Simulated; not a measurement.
# Sn3Y, r2SCAN: a self-consistent calculation at fixed positions

Program: an electronic-structure code (development build), plane waves with its own PAW datasets. The cell is strained, with displaced atoms. It was generated, and needn't be a real material.

## Input

Lengths are in Å, energies in eV and positions fractional. Keys for the starting density, mixing and convergence are left out.

```yaml
crystal:
  lattice:
    - [4.623525, 0.002867, 0.006875]
    - [0.002867, 4.638123, 0.011232]
    - [0.006875, 0.011232, 4.634072]
  atoms:
    - { symbol: Sn, position: [0.052774, 0.534593, 0.538812] }
    - { symbol: Sn, position: [0.521985, 0.979576, 0.544352] }
    - { symbol: Sn, position: [0.480306, 0.528734, 0.004407] }
    - { symbol: "Y", position: [0.922598, 0.991578, 0.003629] }
kpoints:
  mp_grid: { grid: [4, 4, 4], shift: [0.5, 0.5, 0.0] }
magnetization:
  spin_polarized: false
scf:
  occupations: { method: fermi_dirac }
  lower_state_search: "off"
hamiltonian:
  pseudopotentials: { kind: paw }
  xc: r2scan
basis:
  ecutwfc: 500
```

## Result

- Free energy: -21976.5345 eV per cell, -5494.1336 eV per atom (its zero depends on the PAW datasets)
- Energy extrapolated to zero smearing: -21976.5047 eV per cell
- Valence electrons: 53
- k-points at the start of the run: 32
- Spin: not polarised

Electrons near each atom are the smooth valence density's integral over a sphere (radii in Å: Sn 1.40, Y 1.40). The spheres may overlap, only waves up to 11 Å⁻¹ are summed, and the values aren't ionic charges.

| Atom | Electrons |
|---|---|
| Sn 1 | 12.32 |
| Sn 2 | 12.36 |
| Sn 3 | 12.33 |
| Y 4 | 8.95 |

Long-wave Fourier components of the smooth valence density, as its integral over the cell times exp(-iG·r), in electrons:

| h k l | d, Å | Re | Im |
|---|---|---|---|
| 0 1 0 | 4.638 | -2.84 | 6.09 |
| 0 0 1 | 4.634 | -2.46 | 5.14 |
| 1 0 0 | 4.623 | -4.49 | 0.29 |
| 0 1 1 | 3.286 | -3.72 | -0.53 |
| 1 0 1 | 3.278 | -3.06 | 3.03 |
| 1 1 0 | 3.276 | -2.68 | 7.20 |
| 1 -1 0 | 3.272 | -3.67 | 8.35 |
| 0 1 -1 | 3.270 | -2.28 | -1.47 |
| 1 0 -1 | 3.268 | -3.78 | 3.47 |
| 1 1 1 | 2.682 | 23.4 | -5.66 |
| 1 -1 -1 | 2.675 | 25.6 | 5.41 |
| 1 -1 1 | 2.671 | 24.3 | -2.53 |
| 1 1 -1 | 2.668 | 25.1 | 1.95 |
| 0 2 0 | 2.319 | 21.2 | -2.84 |

This state isn't known to be the ground state.
